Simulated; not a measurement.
# Ti2Se2, PBE: a self-consistent calculation at fixed positions

Program: an electronic-structure code (development build), plane waves with its own PAW datasets. The cell is a known structure type with other elements put in, then strained and with its atoms displaced. It was generated, and needn't be a real material.

## Input

Lengths are in Å, energies in eV and positions fractional. Keys for the starting density, mixing and convergence are left out.

```yaml
crystal:
  lattice:
    - [3.24495, 0.047702, 0.034175]
    - [-1.581164, 3.005854, 0.006479]
    - [0.0669, 0.05327, 6.595761]
  atoms:
    - { symbol: Ti, position: [0.335736, 0.685537, 0.277061] }
    - { symbol: Ti, position: [0.638923, 0.256779, 0.774252] }
    - { symbol: Se, position: [0.993816, 0.048686, 0.00858] }
    - { symbol: Se, position: [0.081518, 0.054258, 0.50172] }
kpoints:
  mp_grid: { grid: [6, 6, 3], shift: [0.5, 0.5, 0.0] }
magnetization:
  spin_polarized: false
scf:
  occupations: { method: fermi_dirac, width: 0.0746 }
  lower_state_search: "off"
hamiltonian:
  pseudopotentials: { kind: paw }
  xc: pbe
basis:
  ecutwfc: 420
```

## Result

- Free energy: -15939.6873 eV per cell, -3984.9218 eV per atom (its zero depends on the PAW datasets)
- Energy extrapolated to zero smearing: -15939.6625 eV per cell
- Valence electrons: 56
- k-points at the start of the run: 54
- Spin: not polarised

Electrons near each atom are the smooth valence density's integral over a sphere (radii in Å: Ti 1.40, Se 1.40). The spheres may overlap, only waves up to 11 Å⁻¹ are summed, and the values aren't ionic charges.

| Atom | Electrons |
|---|---|
| Ti 1 | 11.23 |
| Ti 2 | 11.29 |
| Se 3 | 15.51 |
| Se 4 | 15.53 |

Long-wave Fourier components of the smooth valence density, as its integral over the cell times exp(-iG·r), in electrons:

| h k l | d, Å | Re | Im |
|---|---|---|---|
| 0 0 1 | 6.594 | -0.21 | -0.60 |
| 0 0 2 | 3.297 | 8.04 | 3.60 |
| 0 1 0 | 3.029 | 17.6 | -7.64 |
| 1 0 0 | 2.893 | 11.7 | -5.52 |
| 1 -1 0 | 2.826 | 10.9 | 2.74 |
| 0 1 1 | 2.768 | 13.4 | 0.22 |
| 0 1 -1 | 2.736 | -12.2 | -3.76 |
| 1 0 1 | 2.675 | -9.29 | 5.79 |
| 1 0 -1 | 2.625 | 11.5 | 8.34 |
| 1 -1 1 | 2.608 | 9.03 | 2.11 |
| 1 -1 -1 | 2.588 | -10.0 | 4.86 |
| 0 1 2 | 2.248 | 18.4 | -6.89 |
| 0 1 -2 | 2.213 | 18.9 | -3.12 |
| 1 0 2 | 2.203 | 22.2 | -6.45 |

This state isn't known to be the ground state.
